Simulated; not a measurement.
# Pt4In2Sr4, r2SCAN: a self-consistent calculation at fixed positions

Program: an electronic-structure code (development build), plane waves with its own PAW datasets. The cell matches entry 7222640 of the Crystallography Open Database, at 1.036 times its volume per atom.

## Input

Lengths are in Å, energies in eV and positions fractional. Keys for the starting density, mixing and convergence are left out.

```yaml
crystal:
  lattice:
    - [5.195759, 3.031028, 0.0]
    - [5.195759, -3.031028, 0.0]
    - [1.914517, 0.0, -8.181873]
  atoms:
    - { symbol: Pt, position: [0.27382, 0.99836, 0.99744] }
    - { symbol: Pt, position: [0.00164, 0.72618, 0.50256] }
    - { symbol: Pt, position: [0.72618, 0.00164, 0.00256] }
    - { symbol: Pt, position: [0.99836, 0.27382, 0.49744] }
    - { symbol: In, position: [0.1312, 0.8688, 0.75] }
    - { symbol: In, position: [0.8688, 0.1312, 0.25] }
    - { symbol: Sr, position: [0.49302, 0.21062, 0.64778] }
    - { symbol: Sr, position: [0.78938, 0.50698, 0.85222] }
    - { symbol: Sr, position: [0.50698, 0.78938, 0.35222] }
    - { symbol: Sr, position: [0.21062, 0.49302, 0.14778] }
kpoints:
  mp_grid: { grid: [4, 4, 3], shift: [0.5, 0.5, 0.5] }
magnetization:
  spin_polarized: false
scf:
  occupations: { method: fermi_dirac }
  lower_state_search: "off"
hamiltonian:
  pseudopotentials: { kind: paw }
  xc: r2scan
basis:
  ecutwfc: 500
```

## Result

- Free energy: -75600.4914 eV per cell, -7560.0491 eV per atom (its zero depends on the PAW datasets)
- Energy extrapolated to zero smearing: -75600.4337 eV per cell
- Valence electrons: 138
- k-points at the start of the run: 16
- Spin: not polarised

Electrons near each atom are the smooth valence density's integral over a sphere (radii in Å: Pt 1.40, In 1.40, Sr 1.40). The spheres may overlap, only waves up to 11 Å⁻¹ are summed, and the values aren't ionic charges.

| Atom | Electrons |
|---|---|
| Pt 1 | 16.98 |
| Pt 2 | 16.98 |
| Pt 3 | 16.98 |
| Pt 4 | 16.98 |
| In 5 | 11.57 |
| In 6 | 11.57 |
| Sr 7 | 8.05 |
| Sr 8 | 8.05 |
| Sr 9 | 8.05 |
| Sr 10 | 8.05 |

Long-wave Fourier components of the smooth valence density, as its integral over the cell times exp(-iG·r), in electrons:

| h k l | d, Å | Re | Im |
|---|---|---|---|
| 0 1 0 | 5.200 | 29.3 | 0.00 |
| 1 0 0 | 5.200 | 29.3 | 0.00 |
| 1 1 0 | 5.059 | 4.31 | 0.00 |
| 0 1 1 | 4.642 | 18.1 | 0.00 |
| 1 0 1 | 4.642 | -18.1 | 0.00 |
| 0 1 -1 | 4.173 | 27.6 | 0.00 |
| 1 0 -1 | 4.173 | -27.6 | 0.00 |
| 0 0 2 | 4.091 | 28.7 | 0.00 |
| 1 1 2 | 3.608 | -0.48 | 0.00 |
| 0 1 2 | 3.416 | 1.96 | 0.00 |
| 1 0 2 | 3.416 | 1.96 | 0.00 |
| 0 1 -2 | 3.047 | 19.0 | 0.00 |
| 1 0 -2 | 3.047 | 19.0 | 0.00 |
| 1 -1 0 | 3.031 | -12.1 | 0.00 |

This state isn't known to be the ground state.
